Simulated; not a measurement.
# Sn4P4Na2Ga2, a composed functional: a self-consistent calculation at fixed positions

Program: an electronic-structure code (development build), plane waves with its own PAW datasets. The cell is a known structure type with other elements put in, then strained and with its atoms displaced. It was generated, and needn't be a real material.

## Input

Lengths are in Å, energies in eV and positions fractional. Keys for the starting density, mixing and convergence are left out.

```yaml
crystal:
  lattice:
    - [0.107472, 0.03111, 6.138091]
    - [6.152023, -0.06477, 0.107823]
    - [2.94972, 6.799682, -2.980171]
  atoms:
    - { symbol: Sn, position: [0.814337, 0.368163, 0.663695] }
    - { symbol: Sn, position: [0.195925, 0.603152, 0.357119] }
    - { symbol: Sn, position: [0.704184, 0.07803, 0.339023] }
    - { symbol: Sn, position: [0.333336, 0.960873, 0.682242] }
    - { symbol: P, position: [0.605956, 0.615061, 0.194549] }
    - { symbol: P, position: [0.360503, 0.370424, 0.776244] }
    - { symbol: P, position: [0.887322, 0.795389, 0.798533] }
    - { symbol: P, position: [0.057323, 0.182405, 0.174224] }
    - { symbol: Na, position: [0.297354, 0.004918, 0.020894] }
    - { symbol: Na, position: [0.758587, 0.027221, 0.002532] }
    - { symbol: Ga, position: [0.737201, 0.517871, 0.977945] }
    - { symbol: Ga, position: [0.235442, 0.516824, 0.980355] }
kpoints:
  mp_grid: { grid: [3, 3, 3], shift: [0.0, 0.5, 0.5] }
magnetization:
  spin_polarized: false
scf:
  occupations: { method: fermi_dirac }
  lower_state_search: "off"
hamiltonian:
  pseudopotentials: { kind: paw }
  xc: { exchange: { slater: 0.25, b88: 0.75 }, correlation: lda }
basis:
  ecutwfc: 420
```

## Result

- Free energy: -37806.4280 eV per cell, -3150.5357 eV per atom (its zero depends on the PAW datasets)
- Energy extrapolated to zero smearing: -37806.3593 eV per cell
- Valence electrons: 120
- k-points at the start of the run: 14
- Spin: not polarised

Electrons near each atom are the smooth valence density's integral over a sphere (radii in Å: Sn 1.40, P 1.39, Na 1.40, Ga 1.40). The spheres may overlap, only waves up to 11 Å⁻¹ are summed, and the values aren't ionic charges.

| Atom | Electrons |
|---|---|
| Sn 1 | 12.09 |
| Sn 2 | 12.05 |
| Sn 3 | 12.10 |
| Sn 4 | 12.14 |
| P 5 | 4.46 |
| P 6 | 4.49 |
| P 7 | 4.58 |
| P 8 | 4.50 |
| Na 9 | 8.62 |
| Na 10 | 8.71 |
| Ga 11 | 12.33 |
| Ga 12 | 12.20 |

Long-wave Fourier components of the smooth valence density, as its integral over the cell times exp(-iG·r), in electrons:

| h k l | d, Å | Re | Im |
|---|---|---|---|
| 0 0 1 | 6.846 | 19.8 | 4.04 |
| 0 1 0 | 5.654 | -5.26 | -3.42 |
| 1 0 0 | 5.621 | -1.42 | 1.72 |
| 1 0 -1 | 5.576 | -2.68 | 1.72 |
| 0 1 1 | 5.564 | -3.66 | 0.22 |
| 1 1 0 | 4.421 | 4.89 | 0.54 |
| 1 -1 -1 | 4.268 | -5.58 | -0.66 |
| 1 1 -1 | 3.727 | -25.3 | 1.58 |
| 0 1 -1 | 3.703 | -9.26 | 4.28 |
| 1 1 1 | 3.701 | 15.7 | -7.58 |
| 1 0 1 | 3.681 | -0.49 | -0.72 |
| 1 -1 0 | 3.659 | -23.6 | 2.94 |
| 1 0 -2 | 3.643 | 0.26 | -1.71 |
| 0 1 2 | 3.628 | -16.4 | -5.27 |

This state isn't known to be the ground state.
